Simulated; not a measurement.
# Au3LuSi, r2SCAN: a self-consistent calculation at fixed positions

Program: an electronic-structure code (development build), plane waves with its own PAW datasets. The cell is a known structure type with other elements put in, at an estimated volume. It was generated, and needn't be a real material.

## Input

Lengths are in Å, energies in eV and positions fractional. Keys for the starting density, mixing and convergence are left out.

```yaml
crystal:
  lattice:
    - [4.497634, 0.0, 0.0]
    - [0.0, 4.497634, 0.0]
    - [0.0, 0.0, 4.497634]
  atoms:
    - { symbol: Au, position: [0.0, 0.5, 0.5] }
    - { symbol: Au, position: [0.5, 0.0, 0.5] }
    - { symbol: Au, position: [0.5, 0.5, 0.0] }
    - { symbol: Lu, position: [0.0, 0.0, 0.0] }
    - { symbol: Si, position: [0.5, 0.5, 0.5] }
kpoints:
  mp_grid: { grid: [4, 4, 4], shift: [0.0, 0.0, 0.0] }
magnetization:
  spin_polarized: false
scf:
  occupations: { method: methfessel_paxton, width: 0.2534 }
  lower_state_search: "off"
hamiltonian:
  pseudopotentials: { kind: paw }
  xc: r2scan
basis:
  ecutwfc: 500
```

## Result

- Free energy: -54872.9488 eV per cell, -10974.5898 eV per atom (its zero depends on the PAW datasets)
- Energy extrapolated to zero smearing: -54872.9491 eV per cell
- Valence electrons: 86
- k-points at the start of the run: 10
- Spin: not polarised

Electrons near each atom are the smooth valence density's integral over a sphere (radii in Å: Au 1.40, Lu 1.40, Si 1.40). The spheres may overlap, only waves up to 11 Å⁻¹ are summed, and the values aren't ionic charges.

| Atom | Electrons |
|---|---|
| Au 1 | 18.23 |
| Au 2 | 18.23 |
| Au 3 | 18.23 |
| Lu 4 | 22.69 |
| Si 5 | 5.06 |

Long-wave Fourier components of the smooth valence density, as its integral over the cell times exp(-iG·r), in electrons:

| h k l | d, Å | Re | Im |
|---|---|---|---|
| 0 0 1 | 4.498 | 3.09 | 0.00 |
| 0 1 0 | 4.498 | 3.09 | 0.00 |
| 1 0 0 | 4.498 | 3.09 | 0.00 |
| 0 1 1 | 3.180 | 6.56 | 0.00 |
| 0 1 -1 | 3.180 | 6.56 | 0.00 |
| 1 0 1 | 3.180 | 6.56 | 0.00 |
| 1 0 -1 | 3.180 | 6.56 | 0.00 |
| 1 1 0 | 3.180 | 6.56 | 0.00 |
| 1 -1 0 | 3.180 | 6.56 | 0.00 |
| 1 1 1 | 2.597 | 45.3 | 0.00 |
| 1 1 -1 | 2.597 | 45.3 | 0.00 |
| 1 -1 1 | 2.597 | 45.3 | 0.00 |
| 1 -1 -1 | 2.597 | 45.3 | 0.00 |
| 0 0 2 | 2.249 | 39.6 | 0.00 |

This state isn't known to be the ground state.
